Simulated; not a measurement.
# Fe2Cs2Se4, r2SCAN: a self-consistent calculation at fixed positions

Program: an electronic-structure code (development build), plane waves with its own PAW datasets. The cell is a known structure type with other elements put in, at an estimated volume. It was generated, and needn't be a real material.

## Input

Lengths are in Å, energies in eV and positions fractional. Keys for the starting density, mixing and convergence are left out.

```yaml
crystal:
  lattice:
    - [3.736368, 6.06586, 0.0]
    - [3.736368, -6.06586, 0.0]
    - [2.107714, 0.0, -5.216774]
  atoms:
    - { symbol: Fe, position: [0.0, 0.0, 0.75] }
    - { symbol: Fe, position: [0.0, 0.0, 0.25] }
    - { symbol: Cs, position: [0.355, 0.645, 0.75] }
    - { symbol: Cs, position: [0.645, 0.355, 0.25] }
    - { symbol: Se, position: [0.312, 0.106, 0.9] }
    - { symbol: Se, position: [0.894, 0.688, 0.6] }
    - { symbol: Se, position: [0.688, 0.894, 0.1] }
    - { symbol: Se, position: [0.106, 0.312, 0.4] }
kpoints:
  mp_grid: { grid: [3, 3, 4], shift: [0.0, 0.0, 0.0] }
magnetization:
  spin_polarized: false
scf:
  occupations: { method: fermi_dirac }
  lower_state_search: "off"
hamiltonian:
  pseudopotentials: { kind: paw }
  xc: r2scan
basis:
  ecutwfc: 500
```

## Result

- Free energy: -42260.3161 eV per cell, -5282.5395 eV per atom (its zero depends on the PAW datasets)
- Energy extrapolated to zero smearing: -42260.1562 eV per cell
- Valence electrons: 114
- k-points at the start of the run: 14
- Spin: not polarised

Electrons near each atom are the smooth valence density's integral over a sphere (radii in Å: Fe 1.40, Cs 1.40, Se 1.40). The spheres may overlap, only waves up to 11 Å⁻¹ are summed, and the values aren't ionic charges.

| Atom | Electrons |
|---|---|
| Fe 1 | 15.71 |
| Fe 2 | 15.71 |
| Cs 3 | 6.70 |
| Cs 4 | 6.70 |
| Se 5 | 15.06 |
| Se 6 | 15.06 |
| Se 7 | 15.06 |
| Se 8 | 15.06 |

Long-wave Fourier components of the smooth valence density, as its integral over the cell times exp(-iG·r), in electrons:

| h k l | d, Å | Re | Im |
|---|---|---|---|
| 1 -1 0 | 6.066 | 41.6 | 0.00 |
| 0 1 0 | 6.016 | 32.7 | 0.00 |
| 1 0 0 | 6.016 | 32.7 | 0.00 |
| 0 1 1 | 4.787 | 11.9 | 0.00 |
| 1 0 1 | 4.787 | -11.9 | 0.00 |
| 1 -1 1 | 3.955 | 19.7 | 0.00 |
| 1 -1 -1 | 3.955 | -19.7 | 0.00 |
| 1 -2 0 | 3.493 | 27.2 | 0.00 |
| 2 -1 0 | 3.493 | 27.2 | 0.00 |
| 1 1 0 | 3.464 | -9.01 | 0.00 |
| 0 1 -1 | 3.428 | 32.6 | 0.00 |
| 1 0 -1 | 3.428 | -32.6 | 0.00 |
| 1 -2 -1 | 3.194 | 24.0 | 0.00 |
| 2 -1 1 | 3.194 | -24.0 | 0.00 |

This state isn't known to be the ground state.
